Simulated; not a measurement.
# I4Cd2, r2SCAN: a self-consistent calculation at fixed positions

Program: an electronic-structure code (development build), plane waves with its own PAW datasets. The cell is a known structure type with other elements put in, then strained and with its atoms displaced. It was generated, and needn't be a real material.

## Input

Lengths are in Å, energies in eV and positions fractional. Keys for the starting density, mixing and convergence are left out.

```yaml
crystal:
  lattice:
    - [2.216118, 3.790115, -0.024614]
    - [-2.2182, 3.791316, 0.003433]
    - [-0.088406, -0.038546, 13.781553]
  atoms:
    - { symbol: I, position: [0.338802, 0.256307, 0.999887] }
    - { symbol: I, position: [0.649319, 0.559964, 0.510259] }
    - { symbol: Cd, position: [0.366388, 0.313797, 0.389538] }
    - { symbol: Cd, position: [0.710328, 0.576069, 0.888696] }
    - { symbol: I, position: [0.037098, 0.980256, 0.247017] }
    - { symbol: I, position: [0.0182, 0.065107, 0.742576] }
kpoints:
  mp_grid: { grid: [5, 5, 2], shift: [0.5, 0.0, 0.0] }
magnetization:
  spin_polarized: false
scf:
  occupations: { method: fermi_dirac, width: 0.0938 }
  lower_state_search: "off"
hamiltonian:
  pseudopotentials: { kind: paw }
  xc: r2scan
basis:
  ecutwfc: 500
```

## Result

- Free energy: -46652.0822 eV per cell, -7775.3470 eV per atom (its zero depends on the PAW datasets)
- Energy extrapolated to zero smearing: -46652.0822 eV per cell
- Valence electrons: 108
- k-points at the start of the run: 26
- Spin: not polarised

Electrons near each atom are the smooth valence density's integral over a sphere (radii in Å: I 1.40, Cd 1.40). The spheres may overlap, only waves up to 11 Å⁻¹ are summed, and the values aren't ionic charges.

| Atom | Electrons |
|---|---|
| I 1 | 15.10 |
| I 2 | 15.12 |
| Cd 3 | 18.53 |
| Cd 4 | 18.53 |
| I 5 | 15.05 |
| I 6 | 15.08 |

Long-wave Fourier components of the smooth valence density, as the integral over the cell of the density times exp(-iG·r), in electrons:

| h k l | d, Å | Re | Im |
|---|---|---|---|
| 0 0 1 | 13.781 | -0.50 | 1.15 |
| 0 0 2 | 6.890 | 6.20 | 31.9 |
| 0 0 3 | 4.593 | 1.08 | 2.53 |
| 0 1 0 | 3.829 | -8.18 | -18.1 |
| 1 0 0 | 3.826 | -3.77 | -1.25 |
| 1 1 0 | 3.791 | 5.61 | -13.3 |
| 1 0 -1 | 3.700 | 23.8 | -3.60 |
| 0 1 1 | 3.697 | -2.87 | -6.37 |
| 0 1 -1 | 3.681 | 11.8 | 6.44 |
| 1 0 1 | 3.674 | -13.2 | 4.10 |
| 1 1 -1 | 3.660 | -34.0 | -3.91 |
| 1 1 1 | 3.650 | 12.7 | -2.91 |
| 0 0 4 | 3.445 | 17.3 | 10.3 |
| 1 0 -2 | 3.365 | -34.2 | 17.2 |

This state isn't known to be the ground state.
